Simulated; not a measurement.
# Au2SrCl2, r2SCAN0: a self-consistent calculation at fixed positions

Program: an electronic-structure code (development build), plane waves with its own PAW datasets. The cell is a known structure type with other elements put in, at an estimated volume. It was generated, and needn't be a real material.

## Input

Lengths are in Å, energies in eV and positions fractional. Keys for the starting density, mixing and convergence are left out.

```yaml
crystal:
  lattice:
    - [0.0, 4.616609, 0.0]
    - [4.616609, 0.0, 0.0]
    - [2.308304, 2.308304, -5.356111]
  atoms:
    - { symbol: Au, position: [0.75, 0.25, 0.5] }
    - { symbol: Au, position: [0.25, 0.75, 0.5] }
    - { symbol: Sr, position: [0.0, 0.0, 0.0] }
    - { symbol: Cl, position: [0.363, 0.363, 0.274] }
    - { symbol: Cl, position: [0.637, 0.637, 0.726] }
kpoints:
  mp_grid: { grid: [3, 3, 2], shift: [0, 0, 0] }
magnetization:
  spin_polarized: false
scf:
  occupations: { method: fermi_dirac }
hamiltonian:
  pseudopotentials: { kind: paw }
  xc: r2scan0
basis:
  ecutwfc: 500
```

## Result

The hybrid ran on the mesh above. Its free energy and density were then corrected to a 4×4×4 mesh, by adding the change that an r2SCAN run showed between the two meshes.

- Free energy: -32043.8358 eV per cell, -6408.7672 eV per atom (its zero depends on the PAW datasets)
- Valence electrons: 62
- k-points at the start of the run: 8
- Spin: not polarised

Electrons near each atom are the smooth valence density's integral over a sphere (radii in Å: Au 1.40, Sr 1.40, Cl 1.28). The spheres may overlap, only waves up to 11 Å⁻¹ are summed, and the values aren't ionic charges.

| Atom | Electrons |
|---|---|
| Au 1 | 17.87 |
| Au 2 | 17.87 |
| Sr 3 | 7.90 |
| Cl 4 | 6.30 |
| Cl 5 | 6.30 |

Long-wave Fourier components of the smooth valence density, as its integral over the cell times exp(-iG·r), in electrons:

| h k l | d, Å | Re | Im |
|---|---|---|---|
| 0 0 1 | 5.356 | -26.8 | 0.00 |
| 0 1 0 | 4.240 | -0.19 | 0.00 |
| 1 0 0 | 4.240 | -0.19 | 0.00 |
| 0 1 1 | 4.240 | -0.19 | 0.00 |
| 1 0 1 | 4.240 | -0.19 | 0.00 |
| 1 -1 0 | 3.264 | -12.4 | 0.00 |
| 1 1 1 | 3.264 | -12.4 | 0.00 |
| 0 1 2 | 2.825 | 9.52 | 0.00 |
| 0 1 -1 | 2.825 | 9.53 | 0.00 |
| 1 0 2 | 2.825 | 9.52 | 0.00 |
| 1 0 -1 | 2.825 | 9.53 | 0.00 |
| 1 1 0 | 2.788 | 25.3 | 0.00 |
| 1 1 2 | 2.788 | 25.3 | 0.00 |
| 1 -1 1 | 2.788 | 25.3 | 0.00 |

This state isn't known to be the ground state.
